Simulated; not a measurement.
# Ru2O4, PBE: a self-consistent calculation at fixed positions

Program: an electronic-structure code (development build), plane waves with its own PAW datasets. The cell is a known structure type with other elements put in, at an estimated volume. It was generated, and needn't be a real material.

## Input

Lengths are in Å, energies in eV and positions fractional. Keys for the starting density, mixing and convergence are left out.

```yaml
crystal:
  lattice:
    - [4.52834106, 0.0, 0.0]
    - [0.0, 4.52834106, 0.0]
    - [0.0, 0.0, 2.97671259]
  atoms:
    - { symbol: Ru, position: [0.0, 0.0, 0.0], spin: 2.0 }
    - { symbol: Ru, position: [0.5, 0.5, 0.5], spin: 2.0 }
    - { symbol: O, position: [0.304, 0.304, 0.0] }
    - { symbol: O, position: [0.696, 0.696, 0.0] }
    - { symbol: O, position: [0.804, 0.196, 0.5] }
    - { symbol: O, position: [0.196, 0.804, 0.5] }
kpoints:
  mp_grid: { grid: [4, 4, 6], shift: [0.0, 0.0, 0.5] }
magnetization:
  spin_polarized: true
scf:
  occupations: { method: fermi_dirac }
hamiltonian:
  pseudopotentials: { kind: paw }
  xc: pbe
basis:
  ecutwfc: 420
```

## Result

- Free energy: -14023.2313 eV per cell, -2337.2052 eV per atom (its zero depends on the PAW datasets)
- Energy extrapolated to zero smearing: -14023.1682 eV per cell
- Valence electrons: 56
- k-points at the start of the run: 18
- Spin: collinear, with every site's spin moment under 0.01 μB

Electrons near each atom are the smooth valence density's integral over a sphere (radii in Å: Ru 1.40, O 0.95). The spheres may overlap, only waves up to 11 Å⁻¹ are summed, and the values aren't ionic charges.

| Atom | Electrons |
|---|---|
| Ru 1 | 16.07 |
| Ru 2 | 16.07 |
| O 3 | 5.78 |
| O 4 | 5.78 |
| O 5 | 5.78 |
| O 6 | 5.78 |

Long-wave Fourier components of the smooth valence density, as its integral over the cell times exp(-iG·r), in electrons:

| h k l | d, Å | Re | Im |
|---|---|---|---|
| 1 1 0 | 3.202 | 22.1 | 0.00 |
| 1 -1 0 | 3.202 | 22.1 | 0.00 |
| 0 1 1 | 2.487 | 10.6 | 0.00 |
| 0 1 -1 | 2.487 | 10.6 | 0.00 |
| 1 0 1 | 2.487 | 10.6 | 0.00 |
| 1 0 -1 | 2.487 | 10.6 | 0.00 |
| 0 2 0 | 2.264 | 3.17 | 0.00 |
| 2 0 0 | 2.264 | 3.17 | 0.00 |
| 1 1 1 | 2.180 | -11.8 | 0.00 |
| 1 1 -1 | 2.180 | -11.8 | 0.00 |
| 1 -1 1 | 2.180 | 11.8 | 0.00 |
| 1 -1 -1 | 2.180 | 11.8 | 0.00 |
| 1 2 0 | 2.025 | 7.31 | 0.00 |
| 1 -2 0 | 2.025 | -7.31 | 0.00 |

This state isn't known to be the ground state.
